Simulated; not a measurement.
# BrZn, r2SCAN: a self-consistent calculation at fixed positions

Program: an electronic-structure code (development build), plane waves with its own PAW datasets. The cell is a known structure type with other elements put in, at an estimated volume. It was generated, and needn't be a real material.

## Input

Lengths are in Å, energies in eV and positions fractional. Keys for the starting density, mixing and convergence are left out.

```yaml
crystal:
  lattice:
    - [0.0, 2.92505, 2.92505]
    - [2.92505, 0.0, 2.92505]
    - [2.92505, 2.92505, 0.0]
  atoms:
    - { symbol: Br, position: [0.5, 0.5, 0.5] }
    - { symbol: Zn, position: [0.0, 0.0, 0.0] }
kpoints:
  mp_grid: { grid: [5, 5, 5], shift: [0.0, 0.0, 0.0] }
magnetization:
  spin_polarized: false
scf:
  occupations: { method: fermi_dirac }
  lower_state_search: "off"
hamiltonian:
  pseudopotentials: { kind: paw }
  xc: r2scan
basis:
  ecutwfc: 500
```

## Result

- Free energy: -6118.8303 eV per cell, -3059.4151 eV per atom (its zero depends on the PAW datasets)
- Energy extrapolated to zero smearing: -6118.8057 eV per cell
- Valence electrons: 19
- k-points at the start of the run: 10
- Spin: not polarised

Electrons near each atom are the smooth valence density's integral over a sphere (radii in Å: Br 1.40, Zn 1.40). The spheres may overlap, only waves up to 11 Å⁻¹ are summed, and the values aren't ionic charges.

| Atom | Electrons |
|---|---|
| Br 1 | 6.08 |
| Zn 2 | 10.85 |

Long-wave Fourier components of the smooth valence density, as its integral over the cell times exp(-iG·r), in electrons:

| h k l | d, Å | Re | Im |
|---|---|---|---|
| 0 0 1 | 3.378 | 5.46 | 0.00 |
| 0 1 0 | 3.378 | 5.46 | 0.00 |
| 1 0 0 | 3.378 | 5.46 | 0.00 |
| 1 1 1 | 3.378 | 5.46 | 0.00 |
| 0 1 1 | 2.925 | 11.0 | 0.00 |
| 1 0 1 | 2.925 | 11.0 | 0.00 |
| 1 1 0 | 2.925 | 11.0 | 0.00 |
| 0 1 -1 | 2.068 | 7.52 | 0.00 |
| 1 0 -1 | 2.068 | 7.52 | 0.00 |
| 1 1 2 | 2.068 | 7.52 | 0.00 |
| 1 2 1 | 2.068 | 7.52 | 0.00 |
| 1 -1 0 | 2.068 | 7.52 | 0.00 |
| 2 1 1 | 2.068 | 7.52 | 0.00 |
| 0 1 2 | 1.764 | 5.54 | 0.00 |

This state isn't known to be the ground state.
